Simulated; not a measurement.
# Rb2F6V2, r2SCAN +U: a self-consistent calculation at fixed positions

Program: an electronic-structure code (development build), plane waves with its own PAW datasets. The cell matches entry 4344528 of the Crystallography Open Database, at 1.012 times its volume per atom.

## Input

Lengths are in Å, energies in eV and positions fractional. Keys for the starting density, mixing and convergence are left out.

```yaml
crystal:
  lattice:
    - [4.19804578, 0.0, 0.0]
    - [0.0, 8.39609157, 0.0]
    - [0.0, 0.0, 4.19804578]
  atoms:
    - { symbol: Rb, position: [0.0, 0.0, 0.0] }
    - { symbol: Rb, position: [0.0, 0.5, 0.0] }
    - { symbol: F, position: [0.5, 0.25, 0.0] }
    - { symbol: F, position: [0.5, 0.75, 0.0] }
    - { symbol: F, position: [0.0, 0.25, 0.5] }
    - { symbol: F, position: [0.0, 0.75, 0.5] }
    - { symbol: F, position: [0.5, 0.0, 0.5] }
    - { symbol: F, position: [0.5, 0.5, 0.5] }
    - { symbol: V, position: [0.5, 0.25, 0.5], spin: 2.0 }
    - { symbol: V, position: [0.5, 0.75, 0.5], spin: -2.0 }
kpoints:
  mp_grid: { grid: [4, 2, 4], shift: [0.5, 0.0, 0.5] }
magnetization:
  spin_polarized: true
scf:
  occupations: { method: fermi_dirac }
hamiltonian:
  pseudopotentials: { kind: paw }
  xc: r2scan
  hubbard:
    projectors: all-electron-ortho-atomic
    sites: [{ species: V, l: d, u_eff: 4.47 }]
basis:
  ecutwfc: 500
```

## Result

- Free energy: -17260.1674 eV per cell, -1726.0167 eV per atom (its zero depends on the PAW datasets)
- Energy extrapolated to zero smearing: -17260.1674 eV per cell
- Valence electrons: 86
- k-points at the start of the run: 6
- Spin: collinear
- Total spin moment of the cell: about 0.0 μB

Electrons near each atom are the smooth valence density's integral over a sphere (radii in Å: Rb 1.40, F 0.96, V 1.40). The spheres may overlap, only waves up to 11 Å⁻¹ are summed, and the values aren't ionic charges. The spin moments are the program's own, from other spheres that don't overlap.

| Atom | Electrons | Spin moment, μB |
|---|---|---|
| Rb 1 | 7.47 | 0.00 |
| Rb 2 | 7.47 | 0.00 |
| F 3 | 6.77 | 0.02 |
| F 4 | 6.77 | -0.02 |
| F 5 | 6.77 | 0.02 |
| F 6 | 6.77 | -0.02 |
| F 7 | 6.77 | 0.00 |
| F 8 | 6.77 | 0.00 |
| V 9 | 12.12 | 2.31 |
| V 10 | 12.12 | -2.31 |

Long-wave Fourier components of the smooth valence density, as its integral over the cell times exp(-iG·r), in electrons:

| h k l | d, Å | Re | Im |
|---|---|---|---|
| 0 2 0 | 4.198 | -20.9 | 0.00 |
| 0 0 1 | 4.198 | -20.9 | 0.00 |
| 1 0 0 | 4.198 | -20.9 | 0.00 |
| 0 2 1 | 2.969 | 13.8 | 0.00 |
| 0 2 -1 | 2.969 | 13.8 | 0.00 |
| 1 2 0 | 2.969 | 13.8 | 0.00 |
| 1 -2 0 | 2.969 | 13.8 | 0.00 |
| 1 0 1 | 2.969 | 13.8 | 0.00 |
| 1 0 -1 | 2.969 | 13.8 | 0.00 |
| 1 2 1 | 2.424 | 20.6 | 0.00 |
| 1 2 -1 | 2.424 | 20.6 | 0.00 |
| 1 -2 1 | 2.424 | 20.6 | 0.00 |
| 1 -2 -1 | 2.424 | 20.6 | 0.00 |
| 0 4 0 | 2.099 | 41.9 | 0.00 |

This state isn't known to be the ground state.
